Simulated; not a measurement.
# MoCo, a composed functional: a self-consistent calculation at fixed positions

Program: an electronic-structure code (development build), plane waves with its own PAW datasets. The cell is a known structure type with other elements put in, then strained and with its atoms displaced. It was generated, and needn't be a real material.

## Input

Lengths are in Å, energies in eV and positions fractional. Keys for the starting density, mixing and convergence are left out.

```yaml
crystal:
  lattice:
    - [0.015098, 2.287898, 2.334841]
    - [2.39026, -0.036193, 2.386133]
    - [2.366324, 2.315254, -0.012258]
  atoms:
    - { symbol: Mo, position: [0.039499, 0.981105, 0.972373] }
    - { symbol: Co, position: [0.502103, 0.536507, 0.498106] }
kpoints:
  mp_grid: { grid: [7, 6, 7], shift: [0.5, 0.0, 0.5] }
magnetization:
  spin_polarized: false
scf:
  occupations: { method: fermi_dirac }
  lower_state_search: "off"
hamiltonian:
  pseudopotentials: { kind: paw }
  xc: { exchange: r2scan, correlation: pbe }
basis:
  ecutwfc: 500
```

## Result

- Free energy: -10095.8385 eV per cell, -5047.9192 eV per atom (its zero depends on the PAW datasets)
- Energy extrapolated to zero smearing: -10095.8048 eV per cell
- Valence electrons: 31
- k-points at the start of the run: 148
- Spin: not polarised

Electrons near each atom are the smooth valence density's integral over a sphere (radii in Å: Mo 1.40, Co 1.39). The spheres may overlap, only waves up to 11 Å⁻¹ are summed, and the values aren't ionic charges.

| Atom | Electrons |
|---|---|
| Mo 1 | 13.05 |
| Co 2 | 17.76 |

Long-wave Fourier components of the smooth valence density, as its integral over the cell times exp(-iG·r), in electrons:

| h k l | d, Å | Re | Im |
|---|---|---|---|
| 0 1 0 | 2.759 | -4.81 | 3.63 |
| 0 0 1 | 2.722 | -5.20 | 1.07 |
| 1 1 1 | 2.702 | -4.79 | 3.07 |
| 1 0 0 | 2.680 | -5.33 | -1.54 |
| 0 1 1 | 2.370 | 16.2 | -0.75 |
| 1 1 0 | 2.366 | 16.3 | -3.37 |
| 1 0 1 | 2.319 | 16.3 | -0.42 |
| 1 2 1 | 1.688 | 10.3 | -3.12 |
| 0 1 -1 | 1.679 | 10.8 | -2.09 |
| 1 0 -1 | 1.661 | 10.6 | -1.39 |
| 1 -1 0 | 1.661 | 10.5 | 0.68 |
| 1 1 2 | 1.655 | 10.6 | -1.11 |
| 2 1 1 | 1.634 | 10.3 | -2.46 |
| 1 2 0 | 1.442 | -3.99 | 3.05 |

This state isn't known to be the ground state.
